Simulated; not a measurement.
# F12Ge2Na2, r2SCAN: a self-consistent calculation at fixed positions

Program: an electronic-structure code (development build), plane waves with its own PAW datasets. The cell is a known structure type with other elements put in, at an estimated volume, with no exact symmetry. It was generated, and needn't be a real material.

## Input

Lengths are in Å, energies in eV and positions fractional. Keys for the starting density, mixing and convergence are left out.

```yaml
crystal:
  lattice:
    - [5.12994253, -0.13075517, -0.0794075]
    - [-0.13075517, 5.00995529, 0.02685383]
    - [-0.13311516, 0.04501672, 8.64899226]
  atoms:
    - { symbol: F, position: [0.268115, 0.330232, 0.140364] }
    - { symbol: F, position: [0.624103, 0.22446, 0.628351] }
    - { symbol: F, position: [0.770779, 0.702359, 0.148458] }
    - { symbol: F, position: [0.333426, 0.747619, 0.62551] }
    - { symbol: F, position: [0.80221, 0.668096, 0.828315] }
    - { symbol: F, position: [0.359439, 0.755792, 0.319775] }
    - { symbol: F, position: [0.237854, 0.318067, 0.841436] }
    - { symbol: F, position: [0.650183, 0.228493, 0.363058] }
    - { symbol: Ge, position: [0.024489, 0.513359, 0.999203] }
    - { symbol: Ge, position: [0.509159, 0.030949, 0.502049] }
    - { symbol: Na, position: [0.98795, 0.012204, 0.252349] }
    - { symbol: Na, position: [0.050579, 0.018458, 0.762763] }
    - { symbol: F, position: [0.802766, 0.205087, 0.997379] }
    - { symbol: F, position: [0.799801, 0.771876, 0.522185] }
    - { symbol: F, position: [0.197472, 0.796892, 0.978615] }
    - { symbol: F, position: [0.229842, 0.214989, 0.509353] }
kpoints:
  mp_grid: { grid: [4, 4, 2], shift: [0.0, 0.5, 0.0] }
magnetization:
  spin_polarized: false
scf:
  occupations: { method: gaussian, width: 0.0857 }
  lower_state_search: "off"
hamiltonian:
  pseudopotentials: { kind: paw }
  xc: r2scan
basis:
  ecutwfc: 500
```

## Result

- Free energy: -21297.3883 eV per cell, -1331.0868 eV per atom (its zero depends on the PAW datasets)
- Energy extrapolated to zero smearing: -21297.3278 eV per cell
- Valence electrons: 130
- k-points at the start of the run: 16
- Spin: not polarised

Electrons near each atom are the smooth valence density's integral over a sphere (radii in Å: F 0.96, Ge 1.40, Na 1.40). The spheres may overlap, only waves up to 11 Å⁻¹ are summed, and the values aren't ionic charges.

| Atom | Electrons |
|---|---|
| F 1 | 6.61 |
| F 2 | 6.93 |
| F 3 | 6.60 |
| F 4 | 6.59 |
| F 5 | 6.61 |
| F 6 | 6.52 |
| F 7 | 6.65 |
| F 8 | 6.79 |
| Ge 9 | 14.06 |
| Ge 10 | 15.69 |
| Na 11 | 8.39 |
| Na 12 | 8.75 |
| F 13 | 6.66 |
| F 14 | 6.57 |
| F 15 | 6.83 |
| F 16 | 6.75 |

Long-wave Fourier components of the smooth valence density, as its integral over the cell times exp(-iG·r), in electrons:

| h k l | d, Å | Re | Im |
|---|---|---|---|
| 0 0 1 | 8.646 | -0.98 | 2.02 |
| 1 0 0 | 5.123 | 8.87 | -4.31 |
| 0 1 0 | 5.005 | 12.3 | -2.40 |
| 1 0 -1 | 4.467 | 31.0 | -6.71 |
| 1 0 1 | 4.350 | 37.7 | -0.28 |
| 0 1 1 | 4.349 | -26.3 | 2.96 |
| 0 0 2 | 4.323 | 17.3 | -2.05 |
| 0 1 -1 | 4.314 | -27.6 | 4.50 |
| 1 -1 0 | 3.675 | -4.03 | -4.21 |
| 1 1 0 | 3.492 | -9.79 | 7.89 |
| 1 -1 -1 | 3.418 | -2.95 | 2.92 |
| 1 0 -2 | 3.354 | -6.63 | -3.12 |
| 1 -1 1 | 3.348 | 8.45 | 4.06 |
| 0 1 2 | 3.287 | -3.45 | -3.03 |

This state isn't known to be the ground state.
